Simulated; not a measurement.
# Ba3Al3Ge3H3, PBE: a self-consistent calculation at fixed positions

Program: an electronic-structure code (development build), plane waves with its own PAW datasets. The cell is a slab in vacuum. It was generated, and needn't be a real material.

## Input

Lengths are in Å, energies in eV and positions fractional. Keys for the starting density, mixing and convergence are left out.

```yaml
crystal:
  lattice:
    - [4.312665, 0.0, 0.0]
    - [0.089823, 5.050474, 0.0]
    - [0.0, 0.0, 21.675966]
  atoms:
    - { symbol: Ba, position: [0.115203, 0.98691, 0.023376] }
    - { symbol: Ba, position: [0.53603, 0.035645, 0.192669] }
    - { symbol: Ba, position: [0.085063, 0.994426, 0.368649] }
    - { symbol: Al, position: [0.057313, 0.554559, 0.140444] }
    - { symbol: Al, position: [0.567061, 0.548917, 0.304177] }
    - { symbol: Al, position: [0.086616, 0.545234, 0.46185] }
    - { symbol: Ge, position: [0.618804, 0.466967, 0.077537] }
    - { symbol: Ge, position: [0.044549, 0.486287, 0.254972] }
    - { symbol: Ge, position: [0.598977, 0.511723, 0.409918] }
    - { symbol: H, position: [0.138345, 0.880937, 0.143742] }
    - { symbol: H, position: [0.607939, 0.870949, 0.299275] }
    - { symbol: H, position: [0.071605, 0.898409, 0.47278] }
kpoints:
  mp_grid: { grid: [4, 4, 1], shift: [0.0, 0.5, 0.0] }
magnetization:
  spin_polarized: false
scf:
  occupations: { method: fermi_dirac }
  lower_state_search: "off"
hamiltonian:
  pseudopotentials: { kind: paw }
  xc: pbe
basis:
  ecutwfc: 420
```

## Result

- Free energy: -32395.7434 eV per cell, -2699.6453 eV per atom (its zero depends on the PAW datasets)
- Energy extrapolated to zero smearing: -32395.7158 eV per cell
- Valence electrons: 84
- k-points at the start of the run: 8
- Spin: not polarised

Electrons near each atom are the smooth valence density's integral over a sphere (radii in Å: Ba 1.40, Al 1.40, Ge 1.40, H 0.66). The spheres may overlap, only waves up to 11 Å⁻¹ are summed, and the values aren't ionic charges.

| Atom | Electrons |
|---|---|
| Ba 1 | 7.34 |
| Ba 2 | 7.45 |
| Ba 3 | 7.43 |
| Al 4 | 2.26 |
| Al 5 | 2.50 |
| Al 6 | 2.07 |
| Ge 7 | 12.97 |
| Ge 8 | 13.17 |
| Ge 9 | 13.22 |
| H 10 | 0.72 |
| H 11 | 0.71 |
| H 12 | 0.65 |

Long-wave Fourier components of the smooth valence density, as the integral over the cell of the density times exp(-iG·r), in electrons:

| h k l | d, Å | Re | Im |
|---|---|---|---|
| 0 0 1 | 21.676 | 3.91 | -53.2 |
| 0 0 2 | 10.838 | 0.65 | 2.42 |
| 0 0 3 | 7.225 | 8.09 | -19.4 |
| 0 0 4 | 5.419 | -0.40 | -1.25 |
| 0 1 0 | 5.051 | -19.5 | 0.02 |
| 0 1 1 | 4.919 | 3.77 | 10.5 |
| 0 1 -1 | 4.919 | 5.00 | -17.9 |
| 0 1 2 | 4.578 | -2.44 | -0.49 |
| 0 1 -2 | 4.578 | 4.84 | 2.99 |
| 0 0 5 | 4.335 | 9.54 | -20.1 |
| 1 0 0 | 4.312 | -1.63 | 5.16 |
| 1 0 1 | 4.229 | 1.43 | -1.04 |
| 1 0 -1 | 4.229 | -3.66 | 1.27 |
| 0 1 3 | 4.139 | 1.43 | 8.86 |

This state isn't known to be the ground state.
